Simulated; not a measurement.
# P2S6NbRb, a composed functional: a self-consistent calculation at fixed positions

Program: an electronic-structure code (development build), plane waves with its own PAW datasets. The cell is a crystal's, with a point defect. It was generated, and needn't be a real material.

## Input

Lengths are in Å, energies in eV and positions fractional. Keys for the starting density, mixing and convergence are left out.

```yaml
crystal:
  lattice:
    - [4.329034, 4.832767, 0.029274]
    - [4.296264, -4.803153, -0.014329]
    - [0.947348, -0.027221, -6.698316]
  atoms:
    - { symbol: P, position: [0.946362, 0.64422, 0.584987] }
    - { symbol: P, position: [0.338408, 0.050518, 0.411328] }
    - { symbol: S, position: [0.355575, 0.313493, 0.229437] }
    - { symbol: S, position: [0.856554, 0.534826, 0.343892] }
    - { symbol: S, position: [0.475337, 0.147035, 0.66333] }
    - { symbol: S, position: [0.184332, 0.551015, 0.71671] }
    - { symbol: S, position: [0.449615, 0.810242, 0.275586] }
    - { symbol: S, position: [0.007934, 0.992412, 0.501283] }
    - { symbol: Nb, position: [0.491672, 0.501425, 0.497752] }
    - { symbol: Rb, position: [0.888537, 0.090855, 0.998114] }
kpoints:
  mp_grid: { grid: [3, 3, 3], shift: [0.5, 0.0, 0.0] }
magnetization:
  spin_polarized: false
scf:
  occupations: { method: fermi_dirac }
  lower_state_search: "off"
hamiltonian:
  pseudopotentials: { kind: paw }
  xc: { exchange: { slater: 0.57, pbe: 0.43 }, correlation: pbe }
basis:
  ecutwfc: 420
```

## Result

- Free energy: -14359.8744 eV per cell, -1435.9874 eV per atom (its zero depends on the PAW datasets)
- Energy extrapolated to zero smearing: -14359.8049 eV per cell
- Valence electrons: 68
- k-points at the start of the run: 14
- Spin: not polarised

Electrons near each atom are the smooth valence density's integral over a sphere (radii in Å: P 1.39, S 1.32, Nb 1.40, Rb 1.40). The spheres may overlap, only waves up to 11 Å⁻¹ are summed, and the values aren't ionic charges.

| Atom | Electrons |
|---|---|
| P 1 | 5.29 |
| P 2 | 5.51 |
| S 3 | 5.51 |
| S 4 | 5.56 |
| S 5 | 5.41 |
| S 6 | 5.55 |
| S 7 | 5.48 |
| S 8 | 5.36 |
| Nb 9 | 11.42 |
| Rb 10 | 7.42 |

Long-wave Fourier components of the smooth valence density, as its integral over the cell times exp(-iG·r), in electrons:

| h k l | d, Å | Re | Im |
|---|---|---|---|
| 0 0 1 | 6.700 | -22.4 | -5.05 |
| 1 0 0 | 6.418 | -6.45 | -5.11 |
| 0 1 0 | 6.367 | -5.34 | -2.97 |
| 0 1 1 | 4.889 | 12.0 | -5.78 |
| 1 0 1 | 4.879 | 10.3 | 10.5 |
| 1 -1 0 | 4.818 | 8.58 | -2.29 |
| 1 0 -1 | 4.423 | 8.73 | -0.06 |
| 0 1 -1 | 4.383 | 10.0 | -4.30 |
| 1 1 0 | 4.271 | 5.56 | 4.59 |
| 1 -1 -1 | 3.928 | -5.40 | 15.6 |
| 1 -1 1 | 3.895 | -7.10 | 7.71 |
| 1 1 1 | 3.851 | -9.94 | 2.24 |
| 1 1 -1 | 3.395 | 7.41 | -0.77 |
| 0 0 2 | 3.350 | 5.74 | -0.55 |

This state isn't known to be the ground state.
